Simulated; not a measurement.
# CdAu2Tm, r2SCAN: a self-consistent calculation at fixed positions

Program: an electronic-structure code (development build), plane waves with its own PAW datasets. The system is an isolated atom, molecule or cluster in a periodic box.

## Input

Lengths are in Å, energies in eV and positions fractional. Keys for the starting density, mixing and convergence are left out.

```yaml
crystal:
  lattice:
    - [12.35678, 0.0, 0.0]
    - [0.0, 12.35678, 0.0]
    - [0.0, 0.0, 12.35678]
  atoms:
    - { symbol: Cd, position: [0.5, 0.5, 0.5] }
    - { symbol: Au, position: [0.648370672, 0.5, 0.342545091] }
    - { symbol: Tm, position: [0.526547063, 0.711004625, 0.342545091] }
    - { symbol: Au, position: [0.350754249, 0.671828878, 0.5] }
kpoints:
  mp_grid: { grid: [1, 1, 1], shift: [0.0, 0.0, 0.0] }
magnetization:
  spin_polarized: false
scf:
  occupations: { method: cold, width: 0.0975 }
hamiltonian:
  pseudopotentials: { kind: paw }
  xc: r2scan
basis:
  ecutwfc: 500
```

## Result

- Free energy: -47512.8608 eV per cell, -11878.2152 eV per atom (its zero depends on the PAW datasets)
- Energy extrapolated to zero smearing: -47512.8524 eV per cell
- Valence electrons: 81
- k-points at the start of the run: 1
- Spin: not polarised

Electrons near each atom are the smooth valence density's integral over a sphere (radii in Å: Cd 1.40, Au 1.40, Tm 1.40). The spheres may overlap, only waves up to 11 Å⁻¹ are summed, and the values aren't ionic charges.

| Atom | Electrons |
|---|---|
| Cd 1 | 18.71 |
| Au 2 | 17.77 |
| Tm 3 | 20.79 |
| Au 4 | 17.75 |

Long-wave Fourier components of the smooth valence density, as its integral over the cell times exp(-iG·r), in electrons:

| h k l | d, Å | Re | Im |
|---|---|---|---|
| 0 0 1 | 12.357 | -60.4 | -33.8 |
| 0 1 0 | 12.357 | -52.3 | 37.7 |
| 1 0 0 | 12.357 | -63.2 | 3.54 |
| 0 1 1 | 8.738 | 57.6 | -7.84 |
| 0 1 -1 | 8.738 | 22.8 | -46.8 |
| 1 0 1 | 8.738 | 62.2 | 31.2 |
| 1 0 -1 | 8.738 | 32.1 | -21.8 |
| 1 1 0 | 8.738 | 49.3 | -38.4 |
| 1 -1 0 | 8.738 | 30.6 | 21.2 |
| 1 1 1 | 7.134 | -71.5 | 11.6 |
| 1 1 -1 | 7.134 | -13.4 | 31.8 |
| 1 -1 1 | 7.134 | -17.1 | -34.3 |
| 1 -1 -1 | 7.134 | -25.3 | -2.82 |
| 0 0 2 | 6.178 | 20.2 | 34.3 |

This state isn't known to be the ground state.
